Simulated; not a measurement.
# Y2Rh4, r2SCAN: a self-consistent calculation at fixed positions

Program: an electronic-structure code (development build), plane waves with its own PAW datasets. The cell is disordered. It was generated, and needn't be a real material.

## Input

Lengths are in Å, energies in eV and positions fractional. Keys for the starting density, mixing and convergence are left out.

```yaml
crystal:
  lattice:
    - [4.774385, 0.723105, 0.068903]
    - [1.131044, 5.016661, -0.462813]
    - [0.300256, 0.19708, 4.935686]
  atoms:
    - { symbol: "Y", position: [0.149065, 0.162416, 0.273748] }
    - { symbol: "Y", position: [0.693784, 0.077635, 0.880749] }
    - { symbol: Rh, position: [0.500305, 0.604261, 0.147285] }
    - { symbol: Rh, position: [0.79693, 0.525923, 0.700004] }
    - { symbol: Rh, position: [0.78582, 0.859121, 0.361945] }
    - { symbol: Rh, position: [0.281286, 0.57894, 0.611688] }
kpoints:
  mp_grid: { grid: [4, 4, 4], shift: [0.0, 0.0, 0.0] }
magnetization:
  spin_polarized: false
scf:
  occupations: { method: gaussian, width: 0.2458 }
  lower_state_search: "off"
hamiltonian:
  pseudopotentials: { kind: paw }
  xc: r2scan
basis:
  ecutwfc: 500
```

## Result

- Free energy: -33380.7945 eV per cell, -5563.4657 eV per atom (its zero depends on the PAW datasets)
- Energy extrapolated to zero smearing: -33380.7033 eV per cell
- Valence electrons: 90
- k-points at the start of the run: 36
- Spin: not polarised

Electrons near each atom are the smooth valence density's integral over a sphere (radii in Å: Y 1.40, Rh 1.40). The spheres may overlap, only waves up to 11 Å⁻¹ are summed, and the values aren't ionic charges.

| Atom | Electrons |
|---|---|
| Y 1 | 8.98 |
| Y 2 | 9.15 |
| Rh 3 | 16.44 |
| Rh 4 | 16.65 |
| Rh 5 | 16.56 |
| Rh 6 | 16.38 |

Long-wave Fourier components of the smooth valence density, as its integral over the cell times exp(-iG·r), in electrons:

| h k l | d, Å | Re | Im |
|---|---|---|---|
| 0 0 1 | 4.920 | -11.3 | -1.97 |
| 0 1 0 | 4.803 | -17.4 | 18.1 |
| 1 0 0 | 4.481 | -7.49 | 14.1 |
| 1 1 0 | 4.110 | 3.27 | 1.28 |
| 0 1 -1 | 3.567 | 0.27 | 8.14 |
| 1 0 1 | 3.492 | -13.5 | 7.20 |
| 0 1 1 | 3.321 | 8.39 | -22.7 |
| 1 1 1 | 3.204 | 3.23 | -7.94 |
| 1 0 -1 | 3.159 | -6.87 | -1.65 |
| 1 1 -1 | 3.107 | 10.0 | -9.03 |
| 1 -1 0 | 2.805 | 13.8 | 14.0 |
| 1 -1 1 | 2.555 | 7.42 | -22.5 |
| 1 2 0 | 2.538 | -16.3 | 15.8 |
| 0 0 2 | 2.460 | -13.2 | -8.48 |

This state isn't known to be the ground state.
